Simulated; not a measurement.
# H2Cl2Zr2, a composed functional: a self-consistent calculation at fixed positions

Program: an electronic-structure code (development build), plane waves with its own PAW datasets. The cell is a known structure type with other elements put in, at an estimated volume. It was generated, and needn't be a real material.

## Input

Lengths are in Å, energies in eV and positions fractional. Keys for the starting density, mixing and convergence are left out.

```yaml
crystal:
  lattice:
    - [1.771679, 3.068637, 0.0]
    - [-1.771679, 3.068637, 0.0]
    - [-1.771679, 1.022876, 8.66775]
  atoms:
    - { symbol: H, position: [0.198, 0.604, 0.594] }
    - { symbol: H, position: [0.802, 0.396, 0.406] }
    - { symbol: Cl, position: [0.3893, 0.2214, 0.1679] }
    - { symbol: Cl, position: [0.6107, 0.7786, 0.8321] }
    - { symbol: Zr, position: [0.11723, 0.76554, 0.35169] }
    - { symbol: Zr, position: [0.88277, 0.23446, 0.64831] }
kpoints:
  mp_grid: { grid: [4, 4, 1], shift: [0, 0, 0] }
magnetization:
  spin_polarized: false
scf:
  occupations: { method: fermi_dirac }
hamiltonian:
  pseudopotentials: { kind: paw }
  xc: { exchange: pbe, correlation: pbe, exx: { coeff: 0.382 } }
basis:
  ecutwfc: 420
```

## Result

The hybrid ran on the mesh above. Its free energy and density were then corrected to a 6×6×2 mesh, by adding the change that a PBE run showed between the two meshes.

- Free energy: -10573.2918 eV per cell, -1762.2153 eV per atom (its zero depends on the PAW datasets)
- Valence electrons: 40
- k-points at the start of the run: 7
- Spin: not polarised

Electrons near each atom are the smooth valence density's integral over a sphere (radii in Å: H 0.66, Cl 1.28, Zr 1.40). The spheres may overlap, only waves up to 11 Å⁻¹ are summed, and the values aren't ionic charges.

| Atom | Electrons |
|---|---|
| H 1 | 0.72 |
| H 2 | 0.72 |
| Cl 3 | 6.33 |
| Cl 4 | 6.33 |
| Zr 5 | 10.04 |
| Zr 6 | 10.04 |

Long-wave Fourier components of the smooth valence density, as its integral over the cell times exp(-iG·r), in electrons:

| h k l | d, Å | Re | Im |
|---|---|---|---|
| 0 0 1 | 8.668 | -8.17 | 0.00 |
| 0 0 2 | 4.334 | -9.06 | 0.00 |
| 0 1 1 | 3.047 | 3.76 | 0.00 |
| 1 1 0 | 3.047 | 3.75 | 0.00 |
| 1 0 0 | 3.047 | 3.75 | 0.00 |
| 0 1 0 | 2.987 | 1.32 | 0.00 |
| 1 1 1 | 2.987 | 1.32 | 0.00 |
| 1 0 -1 | 2.987 | 1.32 | 0.00 |
| 0 0 3 | 2.889 | 4.15 | 0.00 |
| 0 1 2 | 2.775 | -15.8 | 0.00 |
| 1 1 -1 | 2.775 | -15.8 | 0.00 |
| 1 0 1 | 2.775 | -15.8 | 0.00 |
| 0 1 -1 | 2.643 | -1.96 | 0.00 |
| 1 0 -2 | 2.643 | -1.97 | 0.00 |

This state isn't known to be the ground state.
